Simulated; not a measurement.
# Na2As4In2K4, r2SCAN: a self-consistent calculation at fixed positions

Program: an electronic-structure code (development build), plane waves with its own PAW datasets. The cell is strained, with displaced atoms. It was generated, and needn't be a real material.

## Input

Lengths are in Å, energies in eV and positions fractional. Keys for the starting density, mixing and convergence are left out.

```yaml
crystal:
  lattice:
    - [-0.05571, -0.011207, 6.693193]
    - [6.719998, -0.024536, -0.055611]
    - [3.360154, 7.429205, -3.387032]
  atoms:
    - { symbol: Na, position: [0.287722, 0.959699, 0.047497] }
    - { symbol: Na, position: [0.730161, 0.965059, 0.022343] }
    - { symbol: As, position: [0.573282, 0.661744, 0.149661] }
    - { symbol: As, position: [0.431826, 0.355037, 0.823559] }
    - { symbol: As, position: [0.856733, 0.849115, 0.79785] }
    - { symbol: As, position: [0.091986, 0.153351, 0.213107] }
    - { symbol: In, position: [0.721304, 0.515724, 0.96991] }
    - { symbol: In, position: [0.231385, 0.512909, 0.998335] }
    - { symbol: K, position: [0.806356, 0.425419, 0.622547] }
    - { symbol: K, position: [0.198527, 0.648923, 0.318326] }
    - { symbol: K, position: [0.682491, 0.053137, 0.362764] }
    - { symbol: K, position: [0.330699, 0.938077, 0.656228] }
kpoints:
  mp_grid: { grid: [3, 3, 3], shift: [0.5, 0.5, 0.5] }
magnetization:
  spin_polarized: false
scf:
  occupations: { method: fermi_dirac, width: 0.0161 }
  lower_state_search: "off"
hamiltonian:
  pseudopotentials: { kind: paw }
  xc: r2scan
basis:
  ecutwfc: 500
```

## Result

- Free energy: -39834.4637 eV per cell, -3319.5386 eV per atom (its zero depends on the PAW datasets)
- Energy extrapolated to zero smearing: -39834.4637 eV per cell
- Valence electrons: 140
- k-points at the start of the run: 14
- Spin: not polarised

Electrons near each atom are the smooth valence density's integral over a sphere (radii in Å: Na 1.40, As 1.40, In 1.40, K 1.40). The spheres may overlap, only waves up to 11 Å⁻¹ are summed, and the values aren't ionic charges.

| Atom | Electrons |
|---|---|
| Na 1 | 8.50 |
| Na 2 | 8.58 |
| As 3 | 14.32 |
| As 4 | 14.20 |
| As 5 | 14.12 |
| As 6 | 14.03 |
| In 7 | 11.65 |
| In 8 | 11.43 |
| K 9 | 7.82 |
| K 10 | 7.86 |
| K 11 | 7.85 |
| K 12 | 7.86 |

Long-wave Fourier components of the smooth valence density, as the integral over the cell of the density times exp(-iG·r), in electrons:

| h k l | d, Å | Re | Im |
|---|---|---|---|
| 0 0 1 | 7.436 | 43.0 | -1.47 |
| 0 1 0 | 6.140 | -3.18 | 9.48 |
| 1 0 -1 | 6.111 | 1.45 | 4.75 |
| 0 1 1 | 6.106 | -10.5 | 0.85 |
| 1 0 0 | 6.095 | -10.1 | 3.82 |
| 1 -1 -1 | 4.782 | -1.04 | 0.34 |
| 1 1 0 | 4.703 | 2.22 | -2.39 |
| 1 -1 0 | 4.027 | 22.3 | 4.06 |
| 1 -1 -2 | 4.017 | -25.2 | -3.78 |
| 0 1 -1 | 4.003 | -10.3 | 13.9 |
| 1 0 -2 | 3.990 | -2.99 | 3.56 |
| 1 1 -1 | 3.988 | 21.4 | 4.96 |
| 1 0 1 | 3.977 | -18.6 | -4.24 |
| 0 1 2 | 3.975 | -4.92 | -1.24 |

This state isn't known to be the ground state.
